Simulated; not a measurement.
# SnSbZnNa6, LDA with spin-orbit coupling: a self-consistent calculation at fixed positions

Program: an electronic-structure code (development build), plane waves with its own PAW datasets. The cell is a crystal's, with a point defect. It was generated, and needn't be a real material.

## Input

Lengths are in Å, energies in eV and positions fractional. Keys for the starting density, mixing and convergence are left out.

```yaml
crystal:
  lattice:
    - [-0.012486, 5.503682, -0.009661]
    - [5.104634, -2.763335, 0.027842]
    - [1.28123, 0.013298, -9.257913]
  atoms:
    - { symbol: Sn, position: [0.149112, 0.285088, 0.760443] }
    - { symbol: Sb, position: [0.844195, 0.724829, 0.249825] }
    - { symbol: Zn, position: [0.98344, 0.964784, 0.000992] }
    - { symbol: Na, position: [0.507609, 0.954492, 0.723104] }
    - { symbol: Na, position: [0.54814, 0.093975, 0.303184] }
    - { symbol: Na, position: [0.31252, 0.592413, 0.068319] }
    - { symbol: Na, position: [0.712997, 0.415861, 0.931309] }
    - { symbol: Na, position: [0.165689, 0.369417, 0.428485] }
    - { symbol: Na, position: [0.83313, 0.653032, 0.59774] }
kpoints:
  mp_grid: { grid: [4, 4, 2], shift: [0.5, 0.5, 0.0] }
magnetization:
  noncollinear: true
  spin_orbit: true
scf:
  occupations: { method: fermi_dirac, width: 0.0841 }
hamiltonian:
  pseudopotentials: { kind: paw_fr }
  xc: lda
basis:
  ecutwfc: 420
```

## Result

- Free energy: -24267.5483 eV per cell, -2696.3943 eV per atom (its zero depends on the PAW datasets)
- Energy extrapolated to zero smearing: -24267.5129 eV per cell
- Valence electrons: 95
- k-points at the start of the run: 16
- Spin: spinor wavefunctions, with every site's spin moment under 0.01 μB

Electrons near each atom are the smooth valence density's integral over a sphere (radii in Å: Sn 1.40, Sb 1.40, Zn 1.40, Na 1.40). The spheres may overlap, only waves up to 11 Å⁻¹ are summed, and the values aren't ionic charges.

| Atom | Electrons |
|---|---|
| Sn 1 | 12.28 |
| Sb 2 | 13.18 |
| Zn 3 | 11.24 |
| Na 4 | 8.27 |
| Na 5 | 8.23 |
| Na 6 | 8.26 |
| Na 7 | 8.28 |
| Na 8 | 8.25 |
| Na 9 | 8.24 |

Long-wave Fourier components of the smooth valence density, as its integral over the cell times exp(-iG·r), in electrons:

| h k l | d, Å | Re | Im |
|---|---|---|---|
| 0 0 1 | 9.264 | 8.98 | 0.61 |
| 0 1 0 | 5.053 | -3.37 | 2.17 |
| 1 -1 0 | 4.843 | 13.5 | -0.05 |
| 1 0 0 | 4.823 | 11.5 | 5.16 |
| 0 1 1 | 4.706 | 16.6 | 3.10 |
| 0 0 2 | 4.632 | -8.52 | 2.32 |
| 1 -1 -1 | 4.403 | 13.3 | 0.04 |
| 1 0 1 | 4.399 | 10.6 | 0.71 |
| 0 1 -1 | 4.208 | -10.0 | 2.42 |
| 1 -1 1 | 4.189 | -0.94 | -2.20 |
| 1 0 -1 | 4.167 | -3.87 | 0.35 |
| 0 1 2 | 3.665 | 8.99 | 2.09 |
| 1 0 2 | 3.457 | 10.7 | -4.47 |
| 1 -1 -2 | 3.454 | 7.22 | 3.62 |

This state isn't known to be the ground state.
